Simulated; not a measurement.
# Pb2Ni3S2, r2SCAN +U: a self-consistent calculation at fixed positions

Program: an electronic-structure code (development build), plane waves with its own PAW datasets. The cell matches entry 9000048 of the Crystallography Open Database, at 0.993 times its volume per atom.

## Input

Lengths are in Å, energies in eV and positions fractional. Keys for the starting density, mixing and convergence are left out.

```yaml
crystal:
  lattice:
    - [2.781153, -1.605697, -4.5416]
    - [0.0, 3.211404, -4.5416]
    - [2.781153, 1.605697, 4.5416]
  atoms:
    - { symbol: Pb, position: [0.0, 0.0, 0.0] }
    - { symbol: Pb, position: [0.5, 0.5, 0.5] }
    - { symbol: Ni, position: [0.5, 0.0, 0.5] }
    - { symbol: Ni, position: [0.0, 0.5, 0.5] }
    - { symbol: Ni, position: [0.0, 0.0, 0.5] }
    - { symbol: S, position: [0.285, 0.285, 0.855] }
    - { symbol: S, position: [0.715, 0.715, 0.145] }
kpoints:
  mp_grid: { grid: [4, 4, 4], shift: [0.0, 0.0, 0.0] }
magnetization:
  spin_polarized: false
scf:
  occupations: { method: fermi_dirac, width: 0.0112 }
  lower_state_search: "off"
hamiltonian:
  pseudopotentials: { kind: paw }
  xc: r2scan
  hubbard:
    projectors: all-electron-ortho-atomic
    sites: [{ species: Ni, l: d, u_eff: 2.56 }]
basis:
  ecutwfc: 500
```

## Result

- Free energy: -43188.1449 eV per cell, -6169.7350 eV per atom (its zero depends on the PAW datasets)
- Energy extrapolated to zero smearing: -43188.1443 eV per cell
- Valence electrons: 94
- k-points at the start of the run: 13
- Spin: not polarised

Electrons near each atom are the smooth valence density's integral over a sphere (radii in Å: Pb 1.40, Ni 1.38, S 1.32). The spheres may overlap, only waves up to 11 Å⁻¹ are summed, and the values aren't ionic charges.

| Atom | Electrons |
|---|---|
| Pb 1 | 11.98 |
| Pb 2 | 12.03 |
| Ni 3 | 17.82 |
| Ni 4 | 17.82 |
| Ni 5 | 17.82 |
| S 6 | 5.41 |
| S 7 | 5.41 |

Eigenvalues of the Hubbard occupation matrices (for one spin):

- Ni 3 3d: 0.73 0.91 0.93 0.96 0.97
- Ni 4 3d: 0.73 0.91 0.93 0.96 0.97
- Ni 5 3d: 0.73 0.91 0.93 0.96 0.97

Long-wave Fourier components of the smooth valence density, as its integral over the cell times exp(-iG·r), in electrons:

| h k l | d, Å | Re | Im |
|---|---|---|---|
| 0 0 1 | 4.542 | -42.4 | 0.00 |
| 1 0 0 | 4.542 | 14.0 | 0.00 |
| 1 1 -1 | 4.542 | 14.0 | 0.00 |
| 0 1 0 | 4.542 | 14.0 | 0.00 |
| 0 1 -1 | 3.933 | -3.12 | 0.00 |
| 1 0 -1 | 3.933 | -3.12 | 0.00 |
| 1 1 0 | 3.933 | -3.12 | 0.00 |
| 1 1 -2 | 2.781 | 3.43 | 0.00 |
| 1 0 1 | 2.781 | 3.43 | 0.00 |
| 0 1 1 | 2.781 | 3.43 | 0.00 |
| 2 1 -1 | 2.781 | 5.04 | 0.00 |
| 1 2 -1 | 2.781 | 5.04 | 0.00 |
| 1 -1 0 | 2.781 | 5.04 | 0.00 |
| 0 1 -2 | 2.372 | 9.02 | 0.00 |

This state isn't known to be the ground state.
